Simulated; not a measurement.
# Gd2Pd4Al6, a composed functional: a self-consistent calculation at fixed positions

Program: an electronic-structure code (development build), plane waves with its own PAW datasets. The cell is a crystal's, with a point defect. It was generated, and needn't be a real material.

## Input

Lengths are in Å, energies in eV and positions fractional. Keys for the starting density, mixing and convergence are left out.

```yaml
crystal:
  lattice:
    - [5.347618, -0.106027, -0.00432]
    - [-2.765632, 4.617611, 0.024725]
    - [-0.00672, 0.040532, 8.447418]
  atoms:
    - { symbol: Gd, position: [0.005952, 0.991267, 0.993427] }
    - { symbol: Gd, position: [0.009619, 0.982324, 0.482266] }
    - { symbol: Pd, position: [0.320843, 0.670908, 0.993413] }
    - { symbol: Al, position: [0.27767, 0.643086, 0.489242] }
    - { symbol: Pd, position: [0.666782, 0.315605, 0.009235] }
    - { symbol: Pd, position: [0.66698, 0.321111, 0.512259] }
    - { symbol: Pd, position: [0.492816, 0.021644, 0.260165] }
    - { symbol: Al, position: [0.488893, 0.982987, 0.762119] }
    - { symbol: Al, position: [0.475363, 0.466677, 0.245796] }
    - { symbol: Al, position: [0.506635, 0.505353, 0.769544] }
    - { symbol: Al, position: [0.013695, 0.47413, 0.277689] }
    - { symbol: Al, position: [0.990267, 0.514135, 0.748023] }
kpoints:
  mp_grid: { grid: [4, 4, 2], shift: [0.0, 0.5, 0.5] }
magnetization:
  spin_polarized: false
scf:
  occupations: { method: gaussian, width: 0.0295 }
  lower_state_search: standard
hamiltonian:
  pseudopotentials: { kind: paw }
  xc: { exchange: r2scan, correlation: pbe }
basis:
  ecutwfc: 500
```

## Result

- Free energy: -49864.3728 eV per cell, -4155.3644 eV per atom (its zero depends on the PAW datasets)
- Energy extrapolated to zero smearing: -49864.3713 eV per cell
- Valence electrons: 126
- k-points at the start of the run: 16
- Spin: not polarised

Electrons near each atom are the smooth valence density's integral over a sphere (radii in Å: Gd 1.40, Pd 1.40, Al 1.40). The spheres may overlap, only waves up to 11 Å⁻¹ are summed, and the values aren't ionic charges.

| Atom | Electrons |
|---|---|
| Gd 1 | 15.84 |
| Gd 2 | 15.90 |
| Pd 3 | 17.56 |
| Al 4 | 2.50 |
| Pd 5 | 17.57 |
| Pd 6 | 17.60 |
| Pd 7 | 17.65 |
| Al 8 | 2.44 |
| Al 9 | 2.35 |
| Al 10 | 2.31 |
| Al 11 | 2.57 |
| Al 12 | 2.48 |

Long-wave Fourier components of the smooth valence density, as its integral over the cell times exp(-iG·r), in electrons:

| h k l | d, Å | Re | Im |
|---|---|---|---|
| 0 0 1 | 8.447 | 13.6 | -14.7 |
| 1 -1 0 | 4.694 | -15.7 | -17.3 |
| 0 1 0 | 4.562 | 17.3 | -12.6 |
| 1 0 0 | 4.533 | -10.0 | 8.36 |
| 0 0 2 | 4.224 | 49.5 | 4.36 |
| 1 -1 -1 | 4.114 | -3.95 | 0.60 |
| 1 -1 1 | 4.092 | -8.90 | 23.2 |
| 0 1 1 | 4.030 | -8.92 | -3.36 |
| 1 0 1 | 4.000 | -6.33 | 0.47 |
| 0 1 -1 | 3.998 | -3.31 | 24.5 |
| 1 0 -1 | 3.988 | -4.52 | -22.5 |
| 1 -1 -2 | 3.149 | 15.2 | -12.9 |
| 1 -1 2 | 3.130 | 9.42 | -7.26 |
| 0 1 2 | 3.114 | -8.78 | -1.84 |

This state isn't known to be the ground state.
